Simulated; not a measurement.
# Tm3Sb3EuP2Mn2, a composed functional: a self-consistent calculation at fixed positions

Program: an electronic-structure code (development build), plane waves with its own PAW datasets. The cell is a stack of two films. It was generated, and needn't be a real material.

## Input

Lengths are in Å, energies in eV and positions fractional. Keys for the starting density, mixing and convergence are left out.

```yaml
crystal:
  lattice:
    - [4.151673, 0.019892, -0.010065]
    - [2.093062, 3.672865, 0.019977]
    - [-0.044394, 0.127373, 18.524317]
  atoms:
    - { symbol: Tm, position: [0.903809, 0.662249, 0.147948], spin: 2.0 }
    - { symbol: Tm, position: [0.102931, 0.067576, 0.328613], spin: -2.0 }
    - { symbol: Tm, position: [0.510583, 0.370683, 0.527999], spin: 2.0 }
    - { symbol: Sb, position: [0.238147, 0.015028, 0.072216], spin: 0.0 }
    - { symbol: Sb, position: [0.505207, 0.453338, 0.258016], spin: 0.0 }
    - { symbol: Sb, position: [0.848946, 0.712095, 0.44432], spin: 0.0 }
    - { symbol: Eu, position: [0.110973, 0.948829, 0.79363], spin: -7.0 }
    - { symbol: P, position: [0.494997, 0.330524, 0.895371], spin: 0.0 }
    - { symbol: P, position: [0.867007, 0.615542, 0.6966], spin: 0.0 }
    - { symbol: Mn, position: [0.510467, 0.302098, 0.664252], spin: 4.5 }
    - { symbol: Mn, position: [0.823843, 0.595784, 0.922669], spin: -4.5 }
kpoints:
  mp_grid: { grid: [5, 5, 1], shift: [0.5, 0.0, 0.0] }
magnetization:
  spin_polarized: true
scf:
  occupations: { method: fermi_dirac }
hamiltonian:
  pseudopotentials: { kind: paw }
  xc: { exchange: { rpw86: 0.22, rpbe: 0.78 }, correlation: lda }
basis:
  ecutwfc: 420
```

## Result

- Free energy: -77016.0823 eV per cell, -7001.4620 eV per atom (its zero depends on the PAW datasets)
- Energy extrapolated to zero smearing: -77015.6997 eV per cell
- Valence electrons: 171
- k-points at the start of the run: 13
- Spin: collinear
- Total spin moment of the cell: about -5.4 μB

Electrons near each atom are the smooth valence density's integral over a sphere (radii in Å: Tm 1.40, Sb 1.40, Eu 1.40, P 1.39, Mn 1.40). The spheres may overlap, only waves up to 11 Å⁻¹ are summed, and the values aren't ionic charges. The spin moments are the program's own, from other spheres that don't overlap.

| Atom | Electrons | Spin moment, μB |
|---|---|---|
| Tm 1 | 21.02 | 1.46 |
| Tm 2 | 21.09 | -1.43 |
| Tm 3 | 21.03 | 1.38 |
| Sb 4 | 13.30 | 0.11 |
| Sb 5 | 13.61 | 0.00 |
| Sb 6 | 13.41 | 0.03 |
| Eu 7 | 14.84 | -6.59 |
| P 8 | 4.70 | 0.06 |
| P 9 | 4.65 | 0.01 |
| Mn 10 | 14.33 | 3.28 |
| Mn 11 | 14.16 | -3.51 |

Long-wave Fourier components of the smooth valence density, as its integral over the cell times exp(-iG·r), in electrons:

| h k l | d, Å | Re | Im |
|---|---|---|---|
| 0 0 1 | 18.523 | -8.59 | -17.2 |
| 0 0 2 | 9.261 | -6.88 | -1.83 |
| 0 0 3 | 6.174 | -12.1 | -0.43 |
| 0 0 4 | 4.631 | -5.96 | -5.88 |
| 0 0 5 | 3.705 | -38.7 | 14.6 |
| 0 1 0 | 3.663 | -13.2 | -0.29 |
| 1 1 0 | 3.627 | 8.96 | 2.90 |
| 0 1 1 | 3.602 | 17.3 | 21.8 |
| 1 0 0 | 3.597 | 8.58 | 4.73 |
| 0 1 -1 | 3.584 | -3.57 | 26.7 |
| 1 1 1 | 3.561 | -38.0 | -14.2 |
| 1 1 -1 | 3.557 | -9.88 | -31.0 |
| 1 0 -1 | 3.538 | 27.5 | 16.4 |
| 1 0 1 | 3.524 | 21.4 | -19.0 |

This state isn't known to be the ground state. An open f shell has many self-consistent states, and a run often ends in a higher one.
